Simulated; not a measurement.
# Se2Cs4Cl12, PBE: a self-consistent calculation at fixed positions

Program: an electronic-structure code (development build), plane waves with its own PAW datasets. The cell is a slab in vacuum. It was generated, and needn't be a real material.

## Input

Lengths are in Å, energies in eV and positions fractional. Keys for the starting density, mixing and convergence are left out.

```yaml
crystal:
  lattice:
    - [7.14176, 0.0, 0.0]
    - [3.438812, -6.147612, 0.0]
    - [0.0, 0.0, 22.707986]
  atoms:
    - { symbol: Se, position: [0.162308, 0.158631, 0.137752] }
    - { symbol: Se, position: [0.541263, 0.490881, 0.37999] }
    - { symbol: Cs, position: [0.442148, 0.548162, 0.198288] }
    - { symbol: Cs, position: [0.885263, 0.844769, 0.436159] }
    - { symbol: Cs, position: [0.846136, 0.848329, 0.07883] }
    - { symbol: Cs, position: [0.166952, 0.224458, 0.3204] }
    - { symbol: Cl, position: [0.9679, 0.55932, 0.191482] }
    - { symbol: Cl, position: [0.347947, 0.839808, 0.440953] }
    - { symbol: Cl, position: [0.315798, 0.328237, 0.072924] }
    - { symbol: Cl, position: [0.672495, 0.708463, 0.317364] }
    - { symbol: Cl, position: [0.286593, 0.891529, 0.059186] }
    - { symbol: Cl, position: [0.658939, 0.251746, 0.322096] }
    - { symbol: Cl, position: [0.999459, 0.033553, 0.189787] }
    - { symbol: Cl, position: [0.401812, 0.400895, 0.460202] }
    - { symbol: Cl, position: [0.51191, 0.015153, 0.189461] }
    - { symbol: Cl, position: [0.834268, 0.391111, 0.436203] }
    - { symbol: Cl, position: [0.794598, 0.369956, 0.071965] }
    - { symbol: Cl, position: [0.168796, 0.674125, 0.319384] }
kpoints:
  mp_grid: { grid: [3, 3, 1], shift: [0.5, 0.5, 0.0] }
magnetization:
  spin_polarized: false
scf:
  occupations: { method: methfessel_paxton, width: 0.1415 }
  lower_state_search: "off"
hamiltonian:
  pseudopotentials: { kind: paw }
  xc: pbe
basis:
  ecutwfc: 420
```

## Result

- Free energy: -46591.9883 eV per cell, -2588.4438 eV per atom (its zero depends on the PAW datasets)
- Energy extrapolated to zero smearing: -46591.9883 eV per cell
- Valence electrons: 152
- k-points at the start of the run: 5
- Spin: not polarised

Electrons near each atom are the smooth valence density's integral over a sphere (radii in Å: Se 1.40, Cs 1.40, Cl 1.28). The spheres may overlap, only waves up to 11 Å⁻¹ are summed, and the values aren't ionic charges.

| Atom | Electrons |
|---|---|
| Se 1 | 14.84 |
| Se 2 | 15.32 |
| Cs 3 | 6.71 |
| Cs 4 | 6.70 |
| Cs 5 | 6.71 |
| Cs 6 | 6.70 |
| Cl 7 | 6.16 |
| Cl 8 | 6.21 |
| Cl 9 | 6.18 |
| Cl 10 | 6.17 |
| Cl 11 | 6.12 |
| Cl 12 | 6.46 |
| Cl 13 | 6.32 |
| Cl 14 | 6.20 |
| Cl 15 | 6.16 |
| Cl 16 | 6.23 |
| Cl 17 | 6.10 |
| Cl 18 | 6.20 |

Long-wave Fourier components of the smooth valence density, as its integral over the cell times exp(-iG·r), in electrons:

| h k l | d, Å | Re | Im |
|---|---|---|---|
| 0 0 1 | 22.708 | -4.36 | -100 |
| 0 0 2 | 11.354 | -1.85 | -0.30 |
| 0 0 3 | 7.569 | -7.27 | -48.3 |
| 1 0 0 | 6.233 | -5.16 | -8.97 |
| 0 1 0 | 6.148 | -11.1 | -8.67 |
| 1 1 0 | 6.118 | 11.0 | -13.4 |
| 1 0 1 | 6.011 | 10.4 | -8.96 |
| 1 0 -1 | 6.011 | 23.2 | -13.5 |
| 0 1 1 | 5.934 | 13.7 | -2.06 |
| 0 1 -1 | 5.934 | 27.4 | -16.3 |
| 1 1 1 | 5.907 | -27.8 | -11.5 |
| 1 1 -1 | 5.907 | -7.70 | -1.37 |
| 0 0 4 | 5.677 | -30.1 | 6.13 |
| 1 0 2 | 5.464 | -18.2 | -19.2 |

This state isn't known to be the ground state.
